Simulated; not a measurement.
# SeLa, r2SCAN: a self-consistent calculation at fixed positions

Program: an electronic-structure code (development build), plane waves with its own PAW datasets. The cell is a known structure type with other elements put in, at an estimated volume. It was generated, and needn't be a real material.

## Input

Lengths are in Å, energies in eV and positions fractional. Keys for the starting density, mixing and convergence are left out.

```yaml
crystal:
  lattice:
    - [0.0, 2.95703, 2.95703]
    - [2.95703, 0.0, 2.95703]
    - [2.95703, 2.95703, 0.0]
  atoms:
    - { symbol: Se, position: [0.5, 0.5, 0.5] }
    - { symbol: La, position: [0.0, 0.0, 0.0] }
kpoints:
  mp_grid: { grid: [5, 5, 5], shift: [0.0, 0.0, 0.0] }
magnetization:
  spin_polarized: false
scf:
  occupations: { method: tetrahedron }
  lower_state_search: "off"
hamiltonian:
  pseudopotentials: { kind: paw }
  xc: r2scan
basis:
  ecutwfc: 500
```

## Result

- Free energy: -11747.2061 eV per cell, -5873.6030 eV per atom (its zero depends on the PAW datasets)
- Valence electrons: 27
- k-points at the start of the run: 10
- Spin: not polarised

Electrons near each atom are the smooth valence density's integral over a sphere (radii in Å: Se 1.40, La 1.40). The spheres may overlap, only waves up to 11 Å⁻¹ are summed, and the values aren't ionic charges.

| Atom | Electrons |
|---|---|
| Se 1 | 15.36 |
| La 2 | 8.25 |

Long-wave Fourier components of the smooth valence density, as its integral over the cell times exp(-iG·r), in electrons:

| h k l | d, Å | Re | Im |
|---|---|---|---|
| 0 0 1 | 3.414 | -6.96 | 0.00 |
| 0 1 0 | 3.414 | -6.96 | 0.00 |
| 1 0 0 | 3.414 | -6.96 | 0.00 |
| 1 1 1 | 3.414 | -6.96 | 0.00 |
| 0 1 1 | 2.957 | 14.7 | 0.00 |
| 1 0 1 | 2.957 | 14.7 | 0.00 |
| 1 1 0 | 2.957 | 14.7 | 0.00 |
| 0 1 -1 | 2.091 | 9.77 | 0.00 |
| 1 0 -1 | 2.091 | 9.77 | 0.00 |
| 1 1 2 | 2.091 | 9.77 | 0.00 |
| 1 2 1 | 2.091 | 9.77 | 0.00 |
| 1 -1 0 | 2.091 | 9.77 | 0.00 |
| 2 1 1 | 2.091 | 9.77 | 0.00 |
| 0 1 2 | 1.783 | -6.02 | 0.00 |

This state isn't known to be the ground state.
